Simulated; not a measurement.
# P2K6, PBEsol: a self-consistent calculation at fixed positions

Program: an electronic-structure code (development build), plane waves with its own PAW datasets. The cell is strained, with displaced atoms. It was generated, and needn't be a real material.

## Input

Lengths are in Å, energies in eV and positions fractional. Keys for the starting density, mixing and convergence are left out.

```yaml
crystal:
  lattice:
    - [2.938302, 5.032916, 0.034546]
    - [-2.8807, 4.99966, -0.019362]
    - [0.095198, 0.015481, 10.051049]
  atoms:
    - { symbol: P, position: [0.351879, 0.330081, 0.247784] }
    - { symbol: P, position: [0.656346, 0.663548, 0.741538] }
    - { symbol: K, position: [0.33228, 0.333059, 0.583276] }
    - { symbol: K, position: [0.649248, 0.680889, 0.083951] }
    - { symbol: K, position: [0.325884, 0.338462, 0.917524] }
    - { symbol: K, position: [0.673737, 0.671414, 0.420656] }
    - { symbol: K, position: [0.025044, 0.987879, 0.250253] }
    - { symbol: K, position: [0.995184, 0.007392, 0.747879] }
kpoints:
  mp_grid: { grid: [4, 4, 2], shift: [0.0, 0.5, 0.5] }
magnetization:
  spin_polarized: false
scf:
  occupations: { method: fermi_dirac, width: 0.0219 }
  lower_state_search: "off"
hamiltonian:
  pseudopotentials: { kind: paw }
  xc: pbesol
basis:
  ecutwfc: 420
```

## Result

- Free energy: -10577.9743 eV per cell, -1322.2468 eV per atom (its zero depends on the PAW datasets)
- Energy extrapolated to zero smearing: -10577.9743 eV per cell
- Valence electrons: 64
- k-points at the start of the run: 16
- Spin: not polarised

Electrons near each atom are the smooth valence density's integral over a sphere (radii in Å: P 1.39, K 1.40). The spheres may overlap, only waves up to 11 Å⁻¹ are summed, and the values aren't ionic charges.

| Atom | Electrons |
|---|---|
| P 1 | 4.15 |
| P 2 | 4.16 |
| K 3 | 7.84 |
| K 4 | 7.83 |
| K 5 | 7.84 |
| K 6 | 7.84 |
| K 7 | 7.85 |
| K 8 | 7.85 |

Long-wave Fourier components of the smooth valence density, as its integral over the cell times exp(-iG·r), in electrons:

| h k l | d, Å | Re | Im |
|---|---|---|---|
| 0 0 1 | 10.050 | -0.42 | 0.10 |
| 1 0 0 | 5.058 | -4.70 | -1.20 |
| 0 0 2 | 5.025 | -7.56 | -0.93 |
| 1 1 0 | 5.016 | -3.80 | -0.53 |
| 0 1 0 | 5.008 | -3.41 | 0.62 |
| 1 0 1 | 4.551 | 3.79 | -0.34 |
| 0 1 -1 | 4.509 | -6.06 | 0.54 |
| 1 1 1 | 4.493 | -4.86 | 0.02 |
| 1 0 -1 | 4.486 | -4.88 | -1.37 |
| 1 1 -1 | 4.483 | 5.72 | -0.01 |
| 0 1 1 | 4.456 | 6.37 | -0.62 |
| 1 0 2 | 3.597 | -14.7 | 1.61 |
| 0 1 -2 | 3.574 | -15.1 | 0.51 |
| 1 1 2 | 3.555 | -16.1 | 0.15 |

This state isn't known to be the ground state.
